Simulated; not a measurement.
# OsI6Sr, PBE: a self-consistent calculation at fixed positions

Program: an electronic-structure code (development build), plane waves with its own PAW datasets. The cell is a known structure type with other elements put in, then strained and with its atoms displaced. It was generated, and needn't be a real material.

## Input

Lengths are in Å, energies in eV and positions fractional. Keys for the starting density, mixing and convergence are left out.

```yaml
crystal:
  lattice:
    - [6.880722, 0.036131, 0.0391]
    - [-0.824153, 6.808896, -0.022063]
    - [-0.826725, -0.994738, 6.730399]
  atoms:
    - { symbol: Os, position: [0.996994, 0.00362, 0.025206] }
    - { symbol: I, position: [0.642753, 0.805877, 0.113797] }
    - { symbol: I, position: [0.09331, 0.70723, 0.767606] }
    - { symbol: I, position: [0.769054, 0.110601, 0.719937] }
    - { symbol: I, position: [0.291147, 0.175478, 0.932533] }
    - { symbol: I, position: [0.950864, 0.284805, 0.229767] }
    - { symbol: I, position: [0.198503, 0.887122, 0.278896] }
    - { symbol: Sr, position: [0.501267, 0.500321, 0.512478] }
kpoints:
  mp_grid: { grid: [3, 3, 3], shift: [0.0, 0.5, 0.0] }
magnetization:
  spin_polarized: false
scf:
  occupations: { method: fermi_dirac }
  lower_state_search: "off"
hamiltonian:
  pseudopotentials: { kind: paw }
  xc: pbe
basis:
  ecutwfc: 420
```

## Result

- Free energy: -60006.6077 eV per cell, -7500.8260 eV per atom (its zero depends on the PAW datasets)
- Energy extrapolated to zero smearing: -60006.5026 eV per cell
- Valence electrons: 128
- k-points at the start of the run: 14
- Spin: not polarised

Electrons near each atom are the smooth valence density's integral over a sphere (radii in Å: Os 1.40, I 1.40, Sr 1.40). The spheres may overlap, only waves up to 11 Å⁻¹ are summed, and the values aren't ionic charges.

| Atom | Electrons |
|---|---|
| Os 1 | 15.40 |
| I 2 | 15.07 |
| I 3 | 15.12 |
| I 4 | 15.11 |
| I 5 | 15.25 |
| I 6 | 15.33 |
| I 7 | 15.26 |
| Sr 8 | 7.82 |

Long-wave Fourier components of the smooth valence density, as its integral over the cell times exp(-iG·r), in electrons:

| h k l | d, Å | Re | Im |
|---|---|---|---|
| 1 0 0 | 6.774 | 26.6 | -5.54 |
| 0 1 0 | 6.738 | 34.0 | 0.39 |
| 0 0 1 | 6.732 | 29.3 | -5.22 |
| 0 1 -1 | 5.160 | 19.7 | 1.72 |
| 1 -1 0 | 5.129 | 7.08 | 4.87 |
| 1 0 -1 | 5.129 | 13.6 | -1.77 |
| 1 1 0 | 4.489 | 19.2 | -5.30 |
| 1 0 1 | 4.486 | 8.86 | -6.65 |
| 0 1 1 | 4.445 | 26.7 | -5.25 |
| 1 1 -1 | 4.106 | 22.7 | -8.69 |
| 1 -1 1 | 4.104 | 26.9 | -5.55 |
| 1 -1 -1 | 4.057 | 11.4 | 8.68 |
| 1 1 1 | 3.450 | -52.4 | -3.24 |
| 2 0 0 | 3.387 | -3.23 | -13.0 |

This state isn't known to be the ground state.
